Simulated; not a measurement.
# PbNiF6, PBE with spin-orbit coupling: a self-consistent calculation at fixed positions

Program: an electronic-structure code (development build), plane waves with its own PAW datasets. The cell is strained, with displaced atoms. It was generated, and needn't be a real material.

## Input

Lengths are in Å, energies in eV and positions fractional. Keys for the starting density, mixing and convergence are left out.

```yaml
crystal:
  lattice:
    - [2.725874, 4.654855, 0.007459]
    - [-2.429805, 4.483919, 0.083893]
    - [-0.167153, -2.999013, 4.468825]
  atoms:
    - { symbol: Pb, position: [0.51556, 0.505525, 0.500783] }
    - { symbol: Ni, position: [0.991642, 0.018012, 0.009864], spin: 2, spin_axis: [0.50533, 0.86293, 0.00138] }
    - { symbol: F, position: [0.239201, 0.606145, 0.776367] }
    - { symbol: F, position: [0.925891, 0.242304, 0.728122] }
    - { symbol: F, position: [0.642916, 0.921195, 0.776649] }
    - { symbol: F, position: [0.74226, 0.417844, 0.251495] }
    - { symbol: F, position: [0.096637, 0.77389, 0.279044] }
    - { symbol: F, position: [0.362825, 0.083244, 0.2348] }
kpoints:
  mp_grid: { grid: [4, 4, 4], shift: [0.0, 0.0, 0.5] }
magnetization:
  noncollinear: true
  spin_orbit: true
scf:
  occupations: { method: gaussian, width: 0.2239 }
hamiltonian:
  pseudopotentials: { kind: paw_fr }
  xc: pbe
basis:
  ecutwfc: 420
```

## Result

- Free energy: -22632.1887 eV per cell, -2829.0236 eV per atom (its zero depends on the PAW datasets)
- Energy extrapolated to zero smearing: -22632.1835 eV per cell
- Valence electrons: 74
- k-points at the start of the run: 64
- Spin: spinor wavefunctions
- Total spin moment of the cell: about (0.8, 1.6, 0.8) μB

Electrons near each atom are the smooth valence density's integral over a sphere (radii in Å: Pb 1.40, Ni 1.38, F 0.96). The spheres may overlap, only waves up to 11 Å⁻¹ are summed, and the values aren't ionic charges. The spin moments are the program's own, under a smooth weight round each atom that overlaps its neighbours', so an atom can show some of a neighbour's spin and they needn't add up to the total.

| Atom | Electrons | Spin moment (x, y, z), μB |
|---|---|---|
| Pb 1 | 12.19 | 0.01, 0.01, 0.01 |
| Ni 2 | 17.87 | 0.68, 1.31, 0.69 |
| F 3 | 6.64 | 0.05, 0.09, 0.05 |
| F 4 | 6.70 | 0.04, 0.07, 0.04 |
| F 5 | 6.72 | 0.06, 0.11, 0.06 |
| F 6 | 6.73 | 0.04, 0.07, 0.04 |
| F 7 | 6.71 | 0.04, 0.08, 0.04 |
| F 8 | 6.69 | 0.06, 0.11, 0.06 |

Long-wave Fourier components of the smooth valence density, as its integral over the cell times exp(-iG·r), in electrons:

| h k l | d, Å | Re | Im |
|---|---|---|---|
| 0 0 1 | 4.497 | 6.03 | -0.97 |
| 1 0 0 | 4.343 | 8.37 | 1.08 |
| 1 1 -1 | 4.292 | 8.50 | 3.10 |
| 0 1 0 | 4.194 | 7.24 | -0.79 |
| 1 0 -1 | 3.838 | 24.2 | -0.98 |
| 1 1 0 | 3.818 | 25.9 | -2.66 |
| 0 1 -1 | 3.602 | 24.0 | -0.40 |
| 0 1 1 | 2.717 | 19.0 | -1.98 |
| 1 0 1 | 2.701 | 14.2 | -0.02 |
| 2 1 -1 | 2.697 | -0.28 | -0.38 |
| 1 1 -2 | 2.684 | 22.0 | -0.01 |
| 1 -1 0 | 2.573 | 6.95 | 0.99 |
| 1 2 -1 | 2.545 | 6.02 | -1.53 |
| 1 0 -2 | 2.346 | 3.01 | 2.82 |

This state isn't known to be the ground state.
